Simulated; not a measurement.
# C3N2Al6La2Fe2, PBEsol +U: a self-consistent calculation at fixed positions

Program: an electronic-structure code (development build), plane waves with its own PAW datasets. The cell is a stack of two films. It was generated, and needn't be a real material.

## Input

Lengths are in Å, energies in eV and positions fractional. Keys for the starting density, mixing and convergence are left out.

```yaml
crystal:
  lattice:
    - [3.544035, 0.001703, 0.009518]
    - [1.773492, 3.055121, -0.001056]
    - [0.051262, -0.036163, 19.055322]
  atoms:
    - { symbol: C, position: [0.103529, 0.538352, 0.249039] }
    - { symbol: "N", position: [0.45621, 0.876674, 0.35214] }
    - { symbol: Al, position: [0.10873, 0.556991, 0.330125] }
    - { symbol: "N", position: [0.131246, 0.522673, 0.036826] }
    - { symbol: Al, position: [0.486936, 0.868836, 0.436697] }
    - { symbol: Al, position: [0.127815, 0.525359, 0.153947] }
    - { symbol: Al, position: [0.468507, 0.848133, 0.058417] }
    - { symbol: C, position: [0.123027, 0.544154, 0.475312] }
    - { symbol: Al, position: [0.442222, 0.894328, 0.235274] }
    - { symbol: C, position: [0.446923, 0.874827, 0.140536] }
    - { symbol: Al, position: [0.771011, 0.217203, 0.515965] }
    - { symbol: La, position: [0.537013, 0.567521, 0.636559] }
    - { symbol: La, position: [0.91422, 0.932372, 0.835845] }
    - { symbol: Fe, position: [0.255984, 0.260043, 0.735251], spin: 4.0 }
    - { symbol: Fe, position: [0.585692, 0.581697, 0.935188], spin: 4.0 }
kpoints:
  mp_grid: { grid: [6, 6, 1], shift: [0.5, 0.0, 0.0] }
magnetization:
  spin_polarized: true
scf:
  occupations: { method: methfessel_paxton, width: 0.0176 }
hamiltonian:
  pseudopotentials: { kind: paw }
  xc: pbesol
  hubbard:
    projectors: all-electron-ortho-atomic
    sites: [{ species: Fe, l: d, u: 4.15, j: 0.95 }]
basis:
  ecutwfc: 420
```

## Result

- Free energy: -25852.3695 eV per cell, -1723.4913 eV per atom (its zero depends on the PAW datasets)
- Energy extrapolated to zero smearing: -25852.3695 eV per cell
- Valence electrons: 94
- k-points at the start of the run: 18
- Spin: collinear
- Total spin moment of the cell: about 5.0 μB

Electrons near each atom are the smooth valence density's integral over a sphere (radii in Å: C 1.06, N 1.02, Al 1.40, La 1.40, Fe 1.40). The spheres may overlap, only waves up to 11 Å⁻¹ are summed, and the values aren't ionic charges. The spin moments are the program's own, from other spheres that don't overlap.

| Atom | Electrons | Spin moment, μB |
|---|---|---|
| C 1 | 4.45 | 0.01 |
| N 2 | 5.13 | 0.00 |
| Al 3 | 3.57 | 0.00 |
| N 4 | 4.74 | 0.03 |
| Al 5 | 3.66 | 0.00 |
| Al 6 | 3.33 | 0.00 |
| Al 7 | 3.56 | 0.00 |
| C 8 | 3.78 | 0.01 |
| Al 9 | 3.36 | 0.00 |
| C 10 | 4.41 | 0.01 |
| Al 11 | 2.65 | 0.01 |
| La 12 | 8.57 | -0.07 |
| La 13 | 8.53 | -0.10 |
| Fe 14 | 15.69 | 2.39 |
| Fe 15 | 15.33 | 2.70 |

Long-wave Fourier components of the smooth valence density, as its integral over the cell times exp(-iG·r), in electrons:

| h k l | d, Å | Re | Im |
|---|---|---|---|
| 0 0 1 | 19.055 | 9.78 | 16.9 |
| 0 0 2 | 9.527 | -7.35 | 5.90 |
| 0 0 3 | 6.352 | 6.77 | -1.07 |
| 0 0 4 | 4.764 | 4.45 | 11.9 |
| 0 0 5 | 3.811 | -8.52 | 10.3 |
| 0 0 6 | 3.176 | -8.99 | 2.83 |
| 1 1 0 | 3.067 | -8.98 | -6.86 |
| 1 0 0 | 3.064 | -11.3 | -10.9 |
| 0 1 0 | 3.054 | -14.5 | 4.67 |
| 1 1 1 | 3.029 | 4.93 | -4.03 |
| 1 0 1 | 3.028 | -1.93 | 3.06 |
| 1 1 -1 | 3.026 | 3.92 | -6.00 |
| 1 0 -1 | 3.022 | -5.45 | 7.80 |
| 0 1 -1 | 3.018 | -18.1 | 9.95 |

This state isn't known to be the ground state.
